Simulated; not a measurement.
# InNRe3, a composed functional: a self-consistent calculation at fixed positions

Program: an electronic-structure code (development build), plane waves with its own PAW datasets. The cell is a known structure type with other elements put in, at an estimated volume. It was generated, and needn't be a real material.

## Input

Lengths are in Å, energies in eV and positions fractional. Keys for the starting density, mixing and convergence are left out.

```yaml
crystal:
  lattice:
    - [4.096515, 0.0, 0.0]
    - [0.0, 4.096515, 0.0]
    - [0.0, 0.0, 4.096515]
  atoms:
    - { symbol: In, position: [0.0, 0.0, 0.0] }
    - { symbol: "N", position: [0.5, 0.5, 0.5] }
    - { symbol: Re, position: [0.5, 0.5, 0.0] }
    - { symbol: Re, position: [0.0, 0.5, 0.5] }
    - { symbol: Re, position: [0.5, 0.0, 0.5] }
kpoints:
  mp_grid: { grid: [3, 3, 3], shift: [0, 0, 0] }
magnetization:
  spin_polarized: false
scf:
  occupations: { method: fermi_dirac }
hamiltonian:
  pseudopotentials: { kind: paw }
  xc: { preset: r2scan0, exx: 0.094 }
basis:
  ecutwfc: 500
```

## Result

The hybrid ran on the mesh above. Its free energy and density were then corrected to a 5×5×5 mesh, by adding the change that an r2SCAN run showed between the two meshes.

- Free energy: -38631.5721 eV per cell, -7726.3144 eV per atom (its zero depends on the PAW datasets)
- Valence electrons: 63
- k-points at the start of the run: 4
- Spin: not polarised

Electrons near each atom are the smooth valence density's integral over a sphere (radii in Å: In 1.40, N 1.02, Re 1.40). The spheres may overlap, only waves up to 11 Å⁻¹ are summed, and the values aren't ionic charges.

| Atom | Electrons |
|---|---|
| In 1 | 11.79 |
| N 2 | 5.41 |
| Re 3 | 13.97 |
| Re 4 | 13.97 |
| Re 5 | 13.97 |

Long-wave Fourier components of the smooth valence density, as its integral over the cell times exp(-iG·r), in electrons:

| h k l | d, Å | Re | Im |
|---|---|---|---|
| 0 0 1 | 4.096 | -5.10 | 0.00 |
| 0 1 0 | 4.096 | -5.10 | 0.00 |
| 1 0 0 | 4.096 | -5.10 | 0.00 |
| 0 1 1 | 2.897 | 2.51 | 0.00 |
| 0 1 -1 | 2.897 | 2.51 | 0.00 |
| 1 0 1 | 2.897 | 2.51 | 0.00 |
| 1 0 -1 | 2.897 | 2.51 | 0.00 |
| 1 1 0 | 2.897 | 2.51 | 0.00 |
| 1 -1 0 | 2.897 | 2.51 | 0.00 |
| 1 1 1 | 2.365 | 21.4 | 0.00 |
| 1 1 -1 | 2.365 | 21.4 | 0.00 |
| 1 -1 1 | 2.365 | 21.4 | 0.00 |
| 1 -1 -1 | 2.365 | 21.4 | 0.00 |
| 0 0 2 | 2.048 | 21.4 | 0.00 |

This state isn't known to be the ground state.
